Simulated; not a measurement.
# Li2O2N, r2SCAN: a self-consistent calculation at fixed positions

Program: an electronic-structure code (development build), plane waves with its own PAW datasets. The cell is a known structure type with other elements put in, at an estimated volume. It was generated, and needn't be a real material.

## Input

Lengths are in Å, energies in eV and positions fractional. Keys for the starting density, mixing and convergence are left out.

```yaml
crystal:
  lattice:
    - [0.0, 2.734691, 0.0]
    - [3.4969, 0.0, 0.0]
    - [1.74845, 1.367345, -4.48834]
  atoms:
    - { symbol: Li, position: [0.7187, 0.7187, 0.5626] }
    - { symbol: Li, position: [0.2813, 0.2813, 0.4374] }
    - { symbol: O, position: [0.6427, 0.1427, 0.7146] }
    - { symbol: O, position: [0.3573, 0.8573, 0.2854] }
    - { symbol: "N", position: [0.0, 0.0, 0.0] }
kpoints:
  mp_grid: { grid: [7, 6, 4], shift: [0.5, 0.5, 0.5] }
magnetization:
  spin_polarized: false
scf:
  occupations: { method: fermi_dirac, width: 0.1336 }
  lower_state_search: "off"
hamiltonian:
  pseudopotentials: { kind: paw }
  xc: r2scan
basis:
  ecutwfc: 500
```

## Result

- Free energy: -1927.6079 eV per cell, -385.5216 eV per atom (its zero depends on the PAW datasets)
- Energy extrapolated to zero smearing: -1927.5719 eV per cell
- Valence electrons: 23
- k-points at the start of the run: 84
- Spin: not polarised

Electrons near each atom are the smooth valence density's integral over a sphere (radii in Å: Li 1.40, O 0.95, N 1.02). The spheres may overlap, only waves up to 11 Å⁻¹ are summed, and the values aren't ionic charges.

| Atom | Electrons |
|---|---|
| Li 1 | 4.49 |
| Li 2 | 4.49 |
| O 3 | 5.63 |
| O 4 | 5.63 |
| N 5 | 4.23 |

Long-wave Fourier components of the smooth valence density, as its integral over the cell times exp(-iG·r), in electrons:

| h k l | d, Å | Re | Im |
|---|---|---|---|
| 0 0 1 | 4.488 | -2.59 | 0.00 |
| 0 1 0 | 3.258 | 8.35 | 0.00 |
| 0 1 1 | 3.258 | 8.35 | 0.00 |
| 1 0 0 | 2.616 | -2.95 | 0.00 |
| 1 0 1 | 2.616 | -2.95 | 0.00 |
| 0 1 2 | 2.273 | -2.38 | 0.00 |
| 0 1 -1 | 2.273 | -2.38 | 0.00 |
| 0 0 2 | 2.244 | -1.59 | 0.00 |
| 1 -1 0 | 2.154 | -1.35 | 0.00 |
| 1 1 1 | 2.154 | -1.35 | 0.00 |
| 1 0 2 | 2.019 | 9.25 | 0.00 |
| 1 0 -1 | 2.019 | 9.25 | 0.00 |
| 1 1 2 | 1.942 | 0.36 | 0.00 |
| 1 -1 1 | 1.942 | 0.36 | 0.00 |

This state isn't known to be the ground state.
